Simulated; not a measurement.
# NdRh, PBE: a self-consistent calculation at fixed positions

Program: an electronic-structure code (development build), plane waves with its own PAW datasets. The cell is a known structure type with other elements put in, then strained and with its atoms displaced. It was generated, and needn't be a real material.

## Input

Lengths are in Å, energies in eV and positions fractional. Keys for the starting density, mixing and convergence are left out.

```yaml
crystal:
  lattice:
    - [3.537765, -0.016258, 0.026194]
    - [-0.016258, 3.538292, 0.027757]
    - [0.026194, 0.027757, 3.551312]
  atoms:
    - { symbol: Nd, position: [0.50943, 0.488476, 0.518661] }
    - { symbol: Rh, position: [0.00257, 0.988761, 0.013208] }
kpoints:
  mp_grid: { grid: [5, 5, 5], shift: [0.0, 0.0, 0.0] }
magnetization:
  spin_polarized: false
scf:
  occupations: { method: tetrahedron }
  lower_state_search: "off"
hamiltonian:
  pseudopotentials: { kind: paw }
  xc: pbe
basis:
  ecutwfc: 420
```

## Result

- Free energy: -13733.3744 eV per cell, -6866.6872 eV per atom (its zero depends on the PAW datasets)
- Valence electrons: 31
- k-points at the start of the run: 63
- Spin: not polarised

Electrons near each atom are the smooth valence density's integral over a sphere (radii in Å: Nd 1.40, Rh 1.40). The spheres may overlap, only waves up to 11 Å⁻¹ are summed, and the values aren't ionic charges.

| Atom | Electrons |
|---|---|
| Nd 1 | 11.60 |
| Rh 2 | 16.14 |

Long-wave Fourier components of the smooth valence density, as the integral over the cell of the density times exp(-iG·r), in electrons:

| h k l | d, Å | Re | Im |
|---|---|---|---|
| 0 0 1 | 3.551 | 4.29 | -0.08 |
| 0 1 0 | 3.538 | 4.27 | 0.29 |
| 1 0 0 | 3.537 | 4.29 | 0.28 |
| 0 1 1 | 2.526 | 14.1 | -0.34 |
| 1 0 1 | 2.525 | 14.0 | -1.79 |
| 1 -1 0 | 2.513 | 14.0 | -1.44 |
| 1 1 0 | 2.490 | 13.8 | 0.55 |
| 1 0 -1 | 2.487 | 13.8 | 0.88 |
| 0 1 -1 | 2.487 | 13.6 | 2.29 |
| 1 1 1 | 2.060 | 3.50 | 0.16 |
| 1 -1 -1 | 2.052 | 3.47 | 0.02 |
| 1 -1 1 | 2.051 | 3.48 | -0.32 |
| 1 1 -1 | 2.018 | 3.40 | 0.49 |
| 0 0 2 | 1.775 | 7.45 | -1.40 |

This state isn't known to be the ground state. Spin polarisation was switched off, and a magnetic state may lie much lower.
